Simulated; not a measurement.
# Ir2Y2Mn4, r2SCAN with spin-orbit coupling: a self-consistent calculation at fixed positions

Program: an electronic-structure code (development build), plane waves with its own PAW datasets. The cell is a known structure type with other elements put in, then strained and with its atoms displaced. It was generated, and needn't be a real material.

## Input

Lengths are in Å, energies in eV and positions fractional. Keys for the starting density, mixing and convergence are left out.

```yaml
crystal:
  lattice:
    - [4.06585, -0.01924, 0.023413]
    - [2.056155, -4.882921, 0.017095]
    - [-0.039608, 0.00755, -6.788975]
  atoms:
    - { symbol: Ir, position: [0.779199, 0.426013, 0.753459] }
    - { symbol: Ir, position: [0.221798, 0.569595, 0.243445] }
    - { symbol: "Y", position: [0.076883, 0.863321, 0.757125] }
    - { symbol: "Y", position: [0.927581, 0.138042, 0.241695] }
    - { symbol: Mn, position: [0.343864, 0.298842, 0.944769] }
    - { symbol: Mn, position: [0.641925, 0.710034, 0.44461] }
    - { symbol: Mn, position: [0.619119, 0.724019, 0.044394] }
    - { symbol: Mn, position: [0.368588, 0.278347, 0.546382] }
kpoints:
  mp_grid: { grid: [5, 4, 3], shift: [0.5, 0.5, 0.0] }
magnetization:
  noncollinear: true
  spin_orbit: true
scf:
  occupations: { method: gaussian, width: 0.1792 }
hamiltonian:
  pseudopotentials: { kind: paw_fr }
  xc: r2scan
basis:
  ecutwfc: 500
```

## Result

- Free energy: -47166.5244 eV per cell, -5895.8156 eV per atom (its zero depends on the PAW datasets)
- Energy extrapolated to zero smearing: -47166.4252 eV per cell
- Valence electrons: 116
- k-points at the start of the run: 30
- Spin: spinor wavefunctions, with every site's spin moment under 0.01 μB

Electrons near each atom are the smooth valence density's integral over a sphere (radii in Å: Ir 1.40, Y 1.40, Mn 1.40). The spheres may overlap, only waves up to 11 Å⁻¹ are summed, and the values aren't ionic charges.

| Atom | Electrons |
|---|---|
| Ir 1 | 16.26 |
| Ir 2 | 16.25 |
| Y 3 | 9.03 |
| Y 4 | 9.01 |
| Mn 5 | 14.78 |
| Mn 6 | 14.61 |
| Mn 7 | 14.70 |
| Mn 8 | 14.60 |

Long-wave Fourier components of the smooth valence density, as its integral over the cell times exp(-iG·r), in electrons:

| h k l | d, Å | Re | Im |
|---|---|---|---|
| 0 0 1 | 6.789 | 1.91 | 0.17 |
| 0 1 0 | 4.873 | -25.8 | -0.15 |
| 0 1 -1 | 3.963 | -15.5 | 1.17 |
| 0 1 1 | 3.955 | 14.1 | 0.97 |
| 1 1 0 | 3.765 | -9.33 | -0.83 |
| 1 0 0 | 3.740 | -14.4 | -1.45 |
| 0 0 2 | 3.394 | 1.85 | 1.74 |
| 1 1 -1 | 3.309 | -4.55 | -0.67 |
| 1 0 -1 | 3.289 | 6.42 | -2.27 |
| 1 1 1 | 3.276 | 6.37 | -0.69 |
| 1 0 1 | 3.262 | -4.86 | -1.55 |
| 0 1 -2 | 2.788 | 3.80 | 1.91 |
| 0 1 2 | 2.783 | 2.76 | -0.87 |
| 1 2 0 | 2.550 | 25.7 | -0.12 |

A later search on this cell and these settings reached a lower state, so the state above isn't the ground state.
